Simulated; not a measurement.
# ErSe2Rb, PBE: a self-consistent calculation at fixed positions

Program: an electronic-structure code (development build), plane waves with its own PAW datasets. The cell is a known structure type with other elements put in, then strained and with its atoms displaced. It was generated, and needn't be a real material.

## Input

Lengths are in Å, energies in eV and positions fractional. Keys for the starting density, mixing and convergence are left out.

```yaml
crystal:
  lattice:
    - [4.181403, -0.027669, -0.0105]
    - [-2.114664, 3.582086, 0.035948]
    - [-0.003847, -2.31191, 7.827919]
  atoms:
    - { symbol: Er, position: [0.477765, 0.023364, 0.479451] }
    - { symbol: Se, position: [0.193899, 0.436399, 0.709892] }
    - { symbol: Se, position: [0.724386, 0.460478, 0.270661] }
    - { symbol: Rb, position: [0.058586, 0.082434, 0.050878] }
kpoints:
  mp_grid: { grid: [5, 5, 3], shift: [0.5, 0.0, 0.0] }
magnetization:
  spin_polarized: false
scf:
  occupations: { method: fermi_dirac }
  lower_state_search: "off"
hamiltonian:
  pseudopotentials: { kind: paw }
  xc: pbe
basis:
  ecutwfc: 420
```

## Result

- Free energy: -26296.5898 eV per cell, -6574.1475 eV per atom (its zero depends on the PAW datasets)
- Energy extrapolated to zero smearing: -26296.2866 eV per cell
- Valence electrons: 63
- k-points at the start of the run: 38
- Spin: not polarised

Electrons near each atom are the smooth valence density's integral over a sphere (radii in Å: Er 1.40, Se 1.40, Rb 1.40). The spheres may overlap, only waves up to 11 Å⁻¹ are summed, and the values aren't ionic charges.

| Atom | Electrons |
|---|---|
| Er 1 | 19.93 |
| Se 2 | 14.97 |
| Se 3 | 15.25 |
| Rb 4 | 7.57 |

Long-wave Fourier components of the smooth valence density, as its integral over the cell times exp(-iG·r), in electrons:

| h k l | d, Å | Re | Im |
|---|---|---|---|
| 0 0 1 | 7.847 | -18.5 | -5.39 |
| 0 0 2 | 3.924 | -2.82 | -1.86 |
| 1 -1 0 | 3.593 | -10.8 | -3.82 |
| 1 0 0 | 3.548 | -8.84 | -3.37 |
| 0 1 -1 | 3.518 | -7.62 | 4.02 |
| 1 -1 1 | 3.455 | -4.05 | 5.70 |
| 0 1 0 | 3.431 | -2.67 | -12.3 |
| 1 0 -1 | 3.427 | -2.62 | -4.67 |
| 1 -1 -1 | 3.107 | 40.4 | 1.44 |
| 1 0 1 | 3.069 | 37.8 | 7.87 |
| 0 1 -2 | 3.028 | 38.2 | -1.02 |
| 0 1 1 | 2.867 | -6.29 | -0.47 |
| 1 -1 2 | 2.856 | -0.28 | -8.63 |
| 1 0 -2 | 2.847 | -4.24 | 3.46 |

This state isn't known to be the ground state.
